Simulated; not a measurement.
# Br4Cd2Sr2Ga2H2Si2, LDA: a self-consistent calculation at fixed positions

Program: an electronic-structure code (development build), plane waves with its own PAW datasets. The cell is a stack of two films. It was generated, and needn't be a real material.

## Input

Lengths are in Å, energies in eV and positions fractional. Keys for the starting density, mixing and convergence are left out.

```yaml
crystal:
  lattice:
    - [4.071065, -0.083568, -0.05143]
    - [1.963159, 3.651577, -0.056979]
    - [-0.294654, -0.206824, 23.577547]
  atoms:
    - { symbol: Br, position: [0.954177, 0.908574, 0.096152] }
    - { symbol: Br, position: [0.295628, 0.280044, 0.349264] }
    - { symbol: Cd, position: [0.937967, 0.949724, 0.28476] }
    - { symbol: Cd, position: [0.284017, 0.254064, 0.031783] }
    - { symbol: Br, position: [0.606186, 0.612363, 0.219256] }
    - { symbol: Br, position: [0.625982, 0.599192, 0.4778] }
    - { symbol: Sr, position: [0.458539, 0.985588, 0.70442] }
    - { symbol: Sr, position: [0.489179, 0.981469, 0.930771] }
    - { symbol: Ga, position: [0.133383, 0.651184, 0.604495] }
    - { symbol: Ga, position: [0.131152, 0.664347, 0.825612] }
    - { symbol: H, position: [0.129318, 0.653419, 0.683962] }
    - { symbol: H, position: [0.125439, 0.673596, 0.908061] }
    - { symbol: Si, position: [0.82619, 0.315427, 0.583425] }
    - { symbol: Si, position: [0.787448, 0.326467, 0.80504] }
kpoints:
  mp_grid: { grid: [5, 5, 1], shift: [0.0, 0.5, 0.5] }
magnetization:
  spin_polarized: false
scf:
  occupations: { method: gaussian, width: 0.2634 }
  lower_state_search: "off"
hamiltonian:
  pseudopotentials: { kind: paw }
  xc: lda
basis:
  ecutwfc: 420
```

## Result

- Free energy: -42566.9592 eV per cell, -3040.4971 eV per atom (its zero depends on the PAW datasets)
- Energy extrapolated to zero smearing: -42566.9259 eV per cell
- Valence electrons: 124
- k-points at the start of the run: 13
- Spin: not polarised

Electrons near each atom are the smooth valence density's integral over a sphere (radii in Å: Br 1.40, Cd 1.40, Sr 1.40, Ga 1.40, H 0.66, Si 1.40). The spheres may overlap, only waves up to 11 Å⁻¹ are summed, and the values aren't ionic charges.

| Atom | Electrons |
|---|---|
| Br 1 | 6.01 |
| Br 2 | 6.00 |
| Cd 3 | 18.53 |
| Cd 4 | 18.77 |
| Br 5 | 6.01 |
| Br 6 | 5.87 |
| Sr 7 | 8.04 |
| Sr 8 | 8.12 |
| Ga 9 | 12.23 |
| Ga 10 | 12.19 |
| H 11 | 0.64 |
| H 12 | 0.63 |
| Si 13 | 3.15 |
| Si 14 | 3.29 |

Long-wave Fourier components of the smooth valence density, as its integral over the cell times exp(-iG·r), in electrons:

| h k l | d, Å | Re | Im |
|---|---|---|---|
| 0 0 1 | 23.569 | 11.5 | -0.60 |
| 0 0 2 | 11.785 | -6.38 | -0.42 |
| 0 0 3 | 7.856 | 21.3 | 13.3 |
| 0 0 4 | 5.892 | 10.4 | -32.2 |
| 0 0 5 | 4.714 | 0.29 | -25.7 |
| 0 0 6 | 3.928 | 0.06 | 7.92 |
| 0 1 0 | 3.691 | 8.35 | 8.89 |
| 0 1 -1 | 3.656 | 17.8 | -0.66 |
| 0 1 1 | 3.636 | -1.77 | -28.4 |
| 1 0 0 | 3.625 | 12.3 | -21.2 |
| 1 0 -1 | 3.591 | -20.4 | -6.48 |
| 1 0 1 | 3.575 | 7.70 | -19.7 |
| 0 1 -2 | 3.540 | -9.29 | -24.2 |
| 0 1 2 | 3.504 | -12.9 | -13.2 |

This state isn't known to be the ground state.
